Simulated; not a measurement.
# Ge4As8, r2SCAN: a self-consistent calculation at fixed positions

Program: an electronic-structure code (development build), plane waves with its own PAW datasets. The cell is a known structure type with other elements put in, then strained and with its atoms displaced. It was generated, and needn't be a real material.

## Input

Lengths are in Å, energies in eV and positions fractional. Keys for the starting density, mixing and convergence are left out.

```yaml
crystal:
  lattice:
    - [6.015983, -0.053308, 0.101425]
    - [-0.053308, 6.037358, 0.07713]
    - [0.101425, 0.07713, 5.928505]
  atoms:
    - { symbol: Ge, position: [0.020988, 0.002612, 0.019963] }
    - { symbol: Ge, position: [0.502548, 0.001074, 0.486078] }
    - { symbol: Ge, position: [0.494008, 0.511701, 0.009217] }
    - { symbol: Ge, position: [0.984946, 0.480738, 0.508499] }
    - { symbol: As, position: [0.373184, 0.382393, 0.370032] }
    - { symbol: As, position: [0.111778, 0.59531, 0.885404] }
    - { symbol: As, position: [0.884216, 0.119513, 0.614787] }
    - { symbol: As, position: [0.636596, 0.883228, 0.146569] }
    - { symbol: As, position: [0.61027, 0.622148, 0.629306] }
    - { symbol: As, position: [0.877123, 0.377564, 0.110582] }
    - { symbol: As, position: [0.122816, 0.881848, 0.385913] }
    - { symbol: As, position: [0.378966, 0.131933, 0.875666] }
kpoints:
  mp_grid: { grid: [3, 3, 3], shift: [0.5, 0.5, 0.0] }
magnetization:
  spin_polarized: false
scf:
  occupations: { method: fermi_dirac }
  lower_state_search: "off"
hamiltonian:
  pseudopotentials: { kind: paw }
  xc: r2scan
basis:
  ecutwfc: 500
```

## Result

- Free energy: -56124.1748 eV per cell, -4677.0146 eV per atom (its zero depends on the PAW datasets)
- Energy extrapolated to zero smearing: -56124.1283 eV per cell
- Valence electrons: 176
- k-points at the start of the run: 14
- Spin: not polarised

Electrons near each atom are the smooth valence density's integral over a sphere (radii in Å: Ge 1.40, As 1.40). The spheres may overlap, only waves up to 11 Å⁻¹ are summed, and the values aren't ionic charges.

| Atom | Electrons |
|---|---|
| Ge 1 | 13.25 |
| Ge 2 | 13.32 |
| Ge 3 | 13.33 |
| Ge 4 | 13.27 |
| As 5 | 14.25 |
| As 6 | 14.34 |
| As 7 | 14.29 |
| As 8 | 14.26 |
| As 9 | 14.23 |
| As 10 | 14.36 |
| As 11 | 14.27 |
| As 12 | 14.18 |

Long-wave Fourier components of the smooth valence density, as its integral over the cell times exp(-iG·r), in electrons:

| h k l | d, Å | Re | Im |
|---|---|---|---|
| 0 1 0 | 6.035 | -1.43 | -3.35 |
| 1 0 0 | 6.013 | 1.15 | -0.59 |
| 0 0 1 | 5.924 | -0.60 | -3.65 |
| 1 -1 0 | 4.299 | 2.11 | 3.13 |
| 1 0 1 | 4.294 | 2.02 | -0.82 |
| 0 1 1 | 4.284 | -2.57 | -5.41 |
| 1 1 0 | 4.221 | -1.55 | -2.89 |
| 0 1 -1 | 4.173 | -5.93 | 3.71 |
| 1 0 -1 | 4.149 | 0.60 | -3.15 |
| 1 1 1 | 3.509 | 9.13 | -0.23 |
| 1 -1 1 | 3.489 | 9.86 | -3.21 |
| 1 -1 -1 | 3.470 | 7.76 | -0.14 |
| 1 1 -1 | 3.371 | 4.50 | 3.00 |
| 0 2 0 | 3.018 | 45.4 | 1.08 |

This state isn't known to be the ground state.
